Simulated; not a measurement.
# Pd2Sb2Mn2, r2SCAN: a self-consistent calculation at fixed positions

Program: an electronic-structure code (development build), plane waves with its own PAW datasets. The cell is a slab in vacuum. It was generated, and needn't be a real material.

## Input

Lengths are in Å, energies in eV and positions fractional. Keys for the starting density, mixing and convergence are left out.

```yaml
crystal:
  lattice:
    - [4.537341, 0.0, 0.0]
    - [0.382348, 6.242309, 0.0]
    - [0.0, 0.0, 19.26350302]
  atoms:
    - { symbol: Pd, position: [0.260892, 0.700223, 0.44563012], spin: 1.0 }
    - { symbol: Pd, position: [0.779266, 0.229205, 0.55555619], spin: 1.0 }
    - { symbol: Sb, position: [0.227218, 0.239776, 0.44626111], spin: 0.0 }
    - { symbol: Sb, position: [0.769334, 0.745359, 0.5473848], spin: 0.0 }
    - { symbol: Mn, position: [0.795297, 0.48094, 0.44124893], spin: 4.5 }
    - { symbol: Mn, position: [0.295286, 0.99523, 0.55875108], spin: 4.5 }
kpoints:
  mp_grid: { grid: [4, 3, 1], shift: [0.5, 0.0, 0.0] }
magnetization:
  spin_polarized: true
scf:
  occupations: { method: fermi_dirac, width: 0.018 }
hamiltonian:
  pseudopotentials: { kind: paw }
  xc: r2scan
efield:
  axis: 3
  dipole_correction: true
basis:
  ecutwfc: 500
```

## Result

- Free energy: -34775.3015 eV per cell, -5795.8836 eV per atom (its zero depends on the PAW datasets)
- Energy extrapolated to zero smearing: -34775.3011 eV per cell
- Valence electrons: 96
- k-points at the start of the run: 6
- Spin: collinear
- Total spin moment of the cell: about 8.0 μB

Electrons near each atom are the smooth valence density's integral over a sphere (radii in Å: Pd 1.40, Sb 1.40, Mn 1.40). The spheres may overlap, only waves up to 11 Å⁻¹ are summed, and the values aren't ionic charges. The spin moments are the program's own, from other spheres that don't overlap.

| Atom | Electrons | Spin moment, μB |
|---|---|---|
| Pd 1 | 17.18 | 0.01 |
| Pd 2 | 17.17 | 0.02 |
| Sb 3 | 13.18 | -0.13 |
| Sb 4 | 13.12 | -0.16 |
| Mn 5 | 14.25 | 3.85 |
| Mn 6 | 14.06 | 4.08 |

Long-wave Fourier components of the smooth valence density, as its integral over the cell times exp(-iG·r), in electrons:

| h k l | d, Å | Re | Im |
|---|---|---|---|
| 0 0 1 | 19.264 | -89.2 | -0.44 |
| 0 0 2 | 9.632 | 70.4 | 0.72 |
| 0 0 3 | 6.421 | -44.0 | -0.73 |
| 0 1 0 | 6.242 | -2.36 | -1.82 |
| 0 1 1 | 5.938 | 4.00 | 13.0 |
| 0 1 -1 | 5.938 | 0.41 | -9.99 |
| 0 1 2 | 5.238 | -5.07 | -21.5 |
| 0 1 -2 | 5.238 | 1.51 | 20.3 |
| 0 0 4 | 4.816 | 15.3 | 0.48 |
| 1 0 0 | 4.529 | 4.79 | -0.16 |
| 0 1 3 | 4.476 | 5.35 | 26.1 |
| 0 1 -3 | 4.476 | -3.01 | -27.2 |
| 1 0 1 | 4.409 | -12.8 | -1.33 |
| 1 0 -1 | 4.409 | 3.91 | 1.42 |

This state isn't known to be the ground state.
